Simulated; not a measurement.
# Si3Hf4Pd4, a composed functional: a self-consistent calculation at fixed positions

Program: an electronic-structure code (development build), plane waves with its own PAW datasets. The cell is a crystal's, with a point defect. It was generated, and needn't be a real material.

## Input

Lengths are in Å, energies in eV and positions fractional. Keys for the starting density, mixing and convergence are left out.

```yaml
crystal:
  lattice:
    - [6.430498, 0.029857, 0.145683]
    - [0.017703, 3.956223, 0.128965]
    - [0.166971, 0.249295, 7.387284]
  atoms:
    - { symbol: Si, position: [0.759627, 0.236645, 0.632556] }
    - { symbol: Si, position: [0.735479, 0.748966, 0.125316] }
    - { symbol: Si, position: [0.244172, 0.251533, 0.879412] }
    - { symbol: Hf, position: [0.000678, 0.247652, 0.168436] }
    - { symbol: Hf, position: [0.473064, 0.766471, 0.681143] }
    - { symbol: Hf, position: [0.536741, 0.233437, 0.316026] }
    - { symbol: Hf, position: [0.980619, 0.775165, 0.825968] }
    - { symbol: Pd, position: [0.128849, 0.254941, 0.558467] }
    - { symbol: Pd, position: [0.357867, 0.734278, 0.05979] }
    - { symbol: Pd, position: [0.626836, 0.248048, 0.933692] }
    - { symbol: Pd, position: [0.848052, 0.740712, 0.424976] }
kpoints:
  mp_grid: { grid: [3, 5, 3], shift: [0.5, 0.0, 0.5] }
magnetization:
  spin_polarized: false
scf:
  occupations: { method: fermi_dirac }
  lower_state_search: "off"
hamiltonian:
  pseudopotentials: { kind: paw }
  xc:
    exchange: { pbe: { weight: 1.0, kappa: 0.718, mu: 0.1143 } }
    correlation: pbesol
basis:
  ecutwfc: 420
```

## Result

- Free energy: -91795.6272 eV per cell, -8345.0570 eV per atom (its zero depends on the PAW datasets)
- Energy extrapolated to zero smearing: -91795.5157 eV per cell
- Valence electrons: 188
- k-points at the start of the run: 23
- Spin: not polarised

Electrons near each atom are the smooth valence density's integral over a sphere (radii in Å: Si 1.40, Hf 1.40, Pd 1.40). The spheres may overlap, only waves up to 11 Å⁻¹ are summed, and the values aren't ionic charges.

| Atom | Electrons |
|---|---|
| Si 1 | 3.91 |
| Si 2 | 4.03 |
| Si 3 | 3.89 |
| Hf 4 | 24.06 |
| Hf 5 | 23.98 |
| Hf 6 | 23.96 |
| Hf 7 | 24.13 |
| Pd 8 | 17.41 |
| Pd 9 | 17.53 |
| Pd 10 | 17.70 |
| Pd 11 | 17.57 |

Long-wave Fourier components of the smooth valence density, as its integral over the cell times exp(-iG·r), in electrons:

| h k l | d, Å | Re | Im |
|---|---|---|---|
| 0 0 1 | 7.370 | 5.89 | 1.62 |
| 1 0 0 | 6.425 | -0.05 | 7.66 |
| 1 0 1 | 4.954 | 10.3 | -3.44 |
| 1 0 -1 | 4.739 | -5.65 | -2.26 |
| 0 1 0 | 3.950 | 5.40 | -2.21 |
| 0 0 2 | 3.685 | -10.9 | -0.35 |
| 0 1 1 | 3.581 | -44.4 | 4.13 |
| 0 1 -1 | 3.389 | 43.0 | -2.53 |
| 1 1 0 | 3.375 | 2.49 | 0.11 |
| 1 -1 0 | 3.354 | -3.68 | 2.66 |
| 1 0 2 | 3.260 | -27.6 | -5.27 |
| 2 0 0 | 3.213 | 57.5 | 0.87 |
| 1 1 1 | 3.166 | 31.9 | 4.53 |
| 1 0 -2 | 3.136 | 32.7 | -2.98 |

This state isn't known to be the ground state.
